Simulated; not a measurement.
# CSH, r2SCAN: a self-consistent calculation at fixed positions

Program: an electronic-structure code (development build), plane waves with its own PAW datasets. The system is an isolated atom, molecule or cluster in a periodic box.

## Input

Lengths are in Å, energies in eV and positions fractional. Keys for the starting density, mixing and convergence are left out.

```yaml
crystal:
  lattice:
    - [10.575191, 0.0, 0.0]
    - [0.0, 9.102824, 0.0]
    - [0.0, 0.0, 9.039635]
  atoms:
    - { symbol: C, position: [0.480870751, 0.456977452, 0.519873141], spin: -1.0 }
    - { symbol: S, position: [0.607610303, 0.543022548, 0.509689375] }
    - { symbol: H, position: [0.392389697, 0.502043652, 0.480126859] }
kpoints:
  mp_grid: { grid: [1, 1, 1], shift: [0.0, 0.0, 0.0] }
magnetization:
  spin_polarized: true
scf:
  occupations: { method: fermi_dirac }
  lower_state_search: "off"
hamiltonian:
  pseudopotentials: { kind: paw }
  xc: r2scan
basis:
  ecutwfc: 500
```

## Result

- Free energy: -1170.4847 eV per cell, -390.1616 eV per atom (its zero depends on the PAW datasets)
- Valence electrons: 11
- Spin: collinear
- Total spin moment of the cell: about -1.0 μB

Electrons near each atom are the smooth valence density's integral over a sphere (radii in Å: C 1.06, S 1.32, H 0.66). The spheres may overlap, only waves up to 11 Å⁻¹ are summed, and the values aren't ionic charges. The spin moments are the program's own, from other spheres that don't overlap.

| Atom | Electrons | Spin moment, μB |
|---|---|---|
| C 1 | 4.06 | -0.12 |
| S 2 | 5.67 | -0.09 |
| H 3 | 0.86 | -0.03 |

Long-wave Fourier components of the smooth valence density, as its integral over the cell times exp(-iG·r), in electrons:

| h k l | d, Å | Re | Im |
|---|---|---|---|
| 1 0 0 | 10.575 | -8.93 | 2.50 |
| 0 1 0 | 9.103 | -9.76 | 0.38 |
| 0 0 1 | 9.040 | -10.1 | 0.73 |
| 1 1 0 | 6.899 | 7.00 | -2.22 |
| 1 -1 0 | 6.899 | 8.89 | -2.07 |
| 1 0 1 | 6.871 | 8.01 | -2.86 |
| 1 0 -1 | 6.871 | 8.41 | -1.61 |
| 0 1 1 | 6.414 | 9.06 | -0.98 |
| 0 1 -1 | 6.414 | 8.89 | 0.31 |
| 1 1 1 | 5.484 | -6.36 | 2.46 |
| 1 1 -1 | 5.484 | -6.55 | 1.47 |
| 1 -1 1 | 5.484 | -7.89 | 2.46 |
| 1 -1 -1 | 5.484 | -8.46 | 1.26 |
| 2 0 0 | 5.288 | 4.50 | -2.87 |

This state isn't known to be the ground state.
